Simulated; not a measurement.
# Sc4Re2B4, a composed functional +U: a self-consistent calculation at fixed positions

Program: an electronic-structure code (development build), plane waves with its own PAW datasets. The cell is a known structure type with other elements put in, then strained and with its atoms displaced. It was generated, and needn't be a real material.

## Input

Lengths are in Å, energies in eV and positions fractional. Keys for the starting density, mixing and convergence are left out.

```yaml
crystal:
  lattice:
    - [6.052725, 0.001348, -0.033895]
    - [0.001348, 6.173613, 0.025402]
    - [-0.018327, 0.013734, 3.310326]
  atoms:
    - { symbol: Sc, position: [0.182839, 0.691439, 0.496305] }
    - { symbol: Sc, position: [0.332856, 0.189778, 0.522996] }
    - { symbol: Sc, position: [0.827187, 0.319645, 0.511571] }
    - { symbol: Sc, position: [0.677563, 0.827067, 0.499174] }
    - { symbol: Re, position: [0.006371, 0.998582, 0.031684] }
    - { symbol: Re, position: [0.492869, 0.506247, 0.008874] }
    - { symbol: B, position: [0.381368, 0.892788, 0.022164] }
    - { symbol: B, position: [0.118464, 0.412145, 0.973968] }
    - { symbol: B, position: [0.612496, 0.130156, 0.982318] }
    - { symbol: B, position: [0.895005, 0.599663, 0.030888] }
kpoints:
  mp_grid: { grid: [3, 3, 5], shift: [0.0, 0.5, 0.5] }
magnetization:
  spin_polarized: false
scf:
  occupations: { method: gaussian, width: 0.0173 }
  lower_state_search: "off"
hamiltonian:
  pseudopotentials: { kind: paw }
  xc:
    exchange: { pbe: { weight: 1.0, kappa: 1.236, mu: 0.1544 } }
    correlation: lda
  hubbard:
    projectors: all-electron-ortho-atomic
    sites: [{ species: Sc, l: d, u_eff: 1.3 }]
basis:
  ecutwfc: 420
```

## Result

- Free energy: -30916.9727 eV per cell, -3091.6973 eV per atom (its zero depends on the PAW datasets)
- Energy extrapolated to zero smearing: -30916.9720 eV per cell
- Valence electrons: 86
- k-points at the start of the run: 23
- Spin: not polarised

Electrons near each atom are the smooth valence density's integral over a sphere (radii in Å: Sc 1.40, Re 1.40, B 1.15). The spheres may overlap, only waves up to 11 Å⁻¹ are summed, and the values aren't ionic charges.

| Atom | Electrons |
|---|---|
| Sc 1 | 10.15 |
| Sc 2 | 10.06 |
| Sc 3 | 10.03 |
| Sc 4 | 9.96 |
| Re 5 | 13.82 |
| Re 6 | 13.86 |
| B 7 | 2.96 |
| B 8 | 3.04 |
| B 9 | 2.95 |
| B 10 | 2.99 |

Eigenvalues of the Hubbard occupation matrices (for one spin):

- Sc 1 3d: 0.14 0.17 0.19 0.23 0.26
- Sc 2 3d: 0.14 0.17 0.19 0.22 0.26
- Sc 3 3d: 0.14 0.17 0.19 0.23 0.24
- Sc 4 3d: 0.13 0.18 0.19 0.21 0.25

Long-wave Fourier components of the smooth valence density, as its integral over the cell times exp(-iG·r), in electrons:

| h k l | d, Å | Re | Im |
|---|---|---|---|
| 0 1 0 | 6.173 | 0.00 | 0.35 |
| 1 0 0 | 6.052 | -0.50 | -1.31 |
| 1 1 0 | 4.323 | 12.1 | 0.80 |
| 1 -1 0 | 4.321 | 10.3 | 0.14 |
| 0 0 1 | 3.310 | -2.79 | -1.12 |
| 0 2 0 | 3.087 | 0.86 | 0.89 |
| 2 0 0 | 3.026 | 2.27 | 1.02 |
| 0 1 1 | 2.927 | 1.34 | -0.65 |
| 1 0 -1 | 2.918 | -0.05 | 0.58 |
| 0 1 -1 | 2.907 | -2.73 | 1.33 |
| 1 0 1 | 2.891 | 0.52 | -2.31 |
| 1 2 0 | 2.750 | -11.7 | 1.38 |
| 1 -2 0 | 2.749 | 13.1 | -0.68 |
| 2 1 0 | 2.718 | 14.1 | -2.48 |

This state isn't known to be the ground state.
